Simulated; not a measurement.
# GeLiAl, BLYP: a self-consistent calculation at fixed positions

Program: an electronic-structure code (development build), plane waves with its own PAW datasets. The cell matches entry 2014790 of the Crystallography Open Database, at 0.978 times its volume per atom.

## Input

Lengths are in Å, energies in eV and positions fractional. Keys for the starting density, mixing and convergence are left out.

```yaml
crystal:
  lattice:
    - [0.0, 2.967148, 2.967148]
    - [2.967148, 0.0, 2.967148]
    - [2.967148, 2.967148, 0.0]
  atoms:
    - { symbol: Ge, position: [0.5, 0.5, 0.5] }
    - { symbol: Li, position: [0.75, 0.75, 0.75] }
    - { symbol: Al, position: [0.25, 0.25, 0.25] }
kpoints:
  mp_grid: { grid: [5, 5, 5], shift: [0.0, 0.0, 0.0] }
magnetization:
  spin_polarized: false
scf:
  occupations: { method: fermi_dirac, width: 0.0963 }
  lower_state_search: "off"
hamiltonian:
  pseudopotentials: { kind: paw }
  xc: blyp
basis:
  ecutwfc: 420
```

## Result

- Free energy: -5051.8169 eV per cell, -1683.9390 eV per atom (its zero depends on the PAW datasets)
- Energy extrapolated to zero smearing: -5051.8151 eV per cell
- Valence electrons: 20
- k-points at the start of the run: 10
- Spin: not polarised

Electrons near each atom are the smooth valence density's integral over a sphere (radii in Å: Ge 1.40, Li 1.40, Al 1.40). The spheres may overlap, only waves up to 11 Å⁻¹ are summed, and the values aren't ionic charges.

| Atom | Electrons |
|---|---|
| Ge 1 | 13.34 |
| Li 2 | 3.00 |
| Al 3 | 2.20 |

Long-wave Fourier components of the smooth valence density, as its integral over the cell times exp(-iG·r), in electrons:

| h k l | d, Å | Re | Im |
|---|---|---|---|
| 0 0 1 | 3.426 | -10.5 | 1.17 |
| 0 1 0 | 3.426 | -10.5 | 1.17 |
| 1 0 0 | 3.426 | -10.5 | 1.17 |
| 1 1 1 | 3.426 | -10.5 | -1.17 |
| 0 1 1 | 2.967 | 7.38 | 0.00 |
| 1 0 1 | 2.967 | 7.38 | 0.00 |
| 1 1 0 | 2.967 | 7.38 | 0.00 |
| 0 1 -1 | 2.098 | 8.97 | 0.00 |
| 1 0 -1 | 2.098 | 8.97 | 0.00 |
| 1 1 2 | 2.098 | 8.97 | 0.00 |
| 1 2 1 | 2.098 | 8.97 | 0.00 |
| 1 -1 0 | 2.098 | 8.97 | 0.00 |
| 2 1 1 | 2.098 | 8.97 | 0.00 |
| 0 1 2 | 1.789 | -6.52 | -1.58 |

This state isn't known to be the ground state.
